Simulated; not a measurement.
# RbSm2Zn2Te6, PBE: a self-consistent calculation at fixed positions

Program: an electronic-structure code (development build), plane waves with its own PAW datasets. The cell is a crystal's, with a point defect. It was generated, and needn't be a real material.

## Input

Lengths are in Å, energies in eV and positions fractional. Keys for the starting density, mixing and convergence are left out.

```yaml
crystal:
  lattice:
    - [4.362371, -0.017228, 0.04683]
    - [2.213578, -8.233232, -0.259693]
    - [-0.124255, -0.399527, -11.451504]
  atoms:
    - { symbol: Rb, position: [0.761812, 0.500074, 0.76236] }
    - { symbol: Sm, position: [0.999422, 0.983766, 0.994471] }
    - { symbol: Sm, position: [0.034146, 0.004544, 0.511911] }
    - { symbol: Zn, position: [0.446266, 0.070246, 0.762683] }
    - { symbol: Zn, position: [0.501809, 0.928708, 0.26081] }
    - { symbol: Te, position: [0.291041, 0.276808, 0.952916] }
    - { symbol: Te, position: [0.675671, 0.707617, 0.438192] }
    - { symbol: Te, position: [0.652689, 0.712935, 0.062411] }
    - { symbol: Te, position: [0.357275, 0.240418, 0.538961] }
    - { symbol: Te, position: [0.063076, 0.890733, 0.767128] }
    - { symbol: Te, position: [0.889168, 0.159251, 0.249217] }
kpoints:
  mp_grid: { grid: [4, 3, 2], shift: [0.5, 0.0, 0.5] }
magnetization:
  spin_polarized: false
scf:
  occupations: { method: fermi_dirac }
  lower_state_search: "off"
hamiltonian:
  pseudopotentials: { kind: paw }
  xc: pbe
basis:
  ecutwfc: 420
```

## Result

- Free energy: -68273.7740 eV per cell, -6206.7067 eV per atom (its zero depends on the PAW datasets)
- Energy extrapolated to zero smearing: -68272.9741 eV per cell
- Valence electrons: 161
- k-points at the start of the run: 12
- Spin: not polarised

Electrons near each atom are the smooth valence density's integral over a sphere (radii in Å: Rb 1.40, Sm 1.40, Zn 1.40, Te 1.40). The spheres may overlap, only waves up to 11 Å⁻¹ are summed, and the values aren't ionic charges.

| Atom | Electrons |
|---|---|
| Rb 1 | 7.46 |
| Sm 2 | 13.68 |
| Sm 3 | 13.70 |
| Zn 4 | 11.19 |
| Zn 5 | 11.02 |
| Te 6 | 14.09 |
| Te 7 | 14.05 |
| Te 8 | 14.05 |
| Te 9 | 14.18 |
| Te 10 | 14.32 |
| Te 11 | 14.04 |

Long-wave Fourier components of the smooth valence density, as its integral over the cell times exp(-iG·r), in electrons:

| h k l | d, Å | Re | Im |
|---|---|---|---|
| 0 0 1 | 11.429 | 2.32 | 6.29 |
| 0 1 0 | 8.210 | 51.6 | -2.63 |
| 0 1 1 | 6.898 | 4.62 | 2.07 |
| 0 1 -1 | 6.459 | -8.48 | 2.70 |
| 0 0 2 | 5.715 | 13.8 | 7.09 |
| 0 1 2 | 4.851 | -10.8 | 0.57 |
| 0 1 -2 | 4.545 | -9.40 | -1.39 |
| 1 1 0 | 4.225 | -11.6 | -15.7 |
| 1 0 0 | 4.206 | 1.03 | 2.82 |
| 0 2 0 | 4.105 | -6.42 | -6.27 |
| 1 0 -1 | 3.998 | -18.5 | -6.45 |
| 1 1 -1 | 3.967 | 16.6 | 0.61 |
| 1 1 1 | 3.958 | -14.0 | 2.00 |
| 0 2 1 | 3.951 | -11.1 | 24.0 |

This state isn't known to be the ground state.
